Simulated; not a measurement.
# Sb4As2S4, r2SCAN: a self-consistent calculation at fixed positions

Program: an electronic-structure code (development build), plane waves with its own PAW datasets. The cell is strained, with displaced atoms. It was generated, and needn't be a real material.

## Input

Lengths are in Å, energies in eV and positions fractional. Keys for the starting density, mixing and convergence are left out.

```yaml
crystal:
  lattice:
    - [0.014763, 3.95046, -0.017226]
    - [5.340563, -1.955187, -0.005241]
    - [-0.010424, 2.024207, -11.217972]
  atoms:
    - { symbol: Sb, position: [0.994404, 0.754635, 0.805724] }
    - { symbol: Sb, position: [0.074621, 0.268014, 0.148419] }
    - { symbol: Sb, position: [0.860524, 0.248305, 0.589904] }
    - { symbol: Sb, position: [0.169244, 0.758013, 0.396787] }
    - { symbol: As, position: [0.390469, 0.760609, 0.984396] }
    - { symbol: As, position: [0.586743, 0.226552, 0.027272] }
    - { symbol: S, position: [0.168395, 0.170546, 0.757685] }
    - { symbol: S, position: [0.814025, 0.822383, 0.233904] }
    - { symbol: S, position: [0.631576, 0.784862, 0.591266] }
    - { symbol: S, position: [0.409584, 0.211482, 0.408943] }
kpoints:
  mp_grid: { grid: [5, 4, 2], shift: [0.0, 0.5, 0.0] }
magnetization:
  spin_polarized: false
scf:
  occupations: { method: fermi_dirac, width: 0.0434 }
  lower_state_search: "off"
hamiltonian:
  pseudopotentials: { kind: paw }
  xc: r2scan
basis:
  ecutwfc: 500
```

## Result

- Free energy: -39349.1521 eV per cell, -3934.9152 eV per atom (its zero depends on the PAW datasets)
- Energy extrapolated to zero smearing: -39349.1517 eV per cell
- Valence electrons: 114
- k-points at the start of the run: 20
- Spin: not polarised

Electrons near each atom are the smooth valence density's integral over a sphere (radii in Å: Sb 1.40, As 1.40, S 1.32). The spheres may overlap, only waves up to 11 Å⁻¹ are summed, and the values aren't ionic charges.

| Atom | Electrons |
|---|---|
| Sb 1 | 13.08 |
| Sb 2 | 13.26 |
| Sb 3 | 12.90 |
| Sb 4 | 12.91 |
| As 5 | 13.90 |
| As 6 | 14.32 |
| S 7 | 5.43 |
| S 8 | 5.27 |
| S 9 | 5.31 |
| S 10 | 5.31 |

Long-wave Fourier components of the smooth valence density, as its integral over the cell times exp(-iG·r), in electrons:

| h k l | d, Å | Re | Im |
|---|---|---|---|
| 0 0 1 | 11.209 | 10.0 | -0.05 |
| 0 0 2 | 5.604 | 15.2 | -5.48 |
| 0 1 0 | 5.348 | 8.76 | 0.30 |
| 0 1 1 | 4.828 | -7.40 | -0.92 |
| 0 1 -1 | 4.825 | 7.36 | -2.95 |
| 0 1 2 | 3.871 | -34.7 | -4.82 |
| 0 1 -2 | 3.867 | 34.9 | -7.32 |
| 0 0 3 | 3.736 | 6.52 | -10.3 |
| 1 0 1 | 3.670 | -22.2 | 0.34 |
| 1 0 0 | 3.660 | 10.2 | -5.72 |
| 1 -1 1 | 3.652 | 3.98 | 0.68 |
| 1 -1 0 | 3.643 | -17.1 | -0.12 |
| 1 0 2 | 3.338 | -9.56 | -1.56 |
| 1 -1 2 | 3.324 | 0.41 | 1.26 |

This state isn't known to be the ground state.
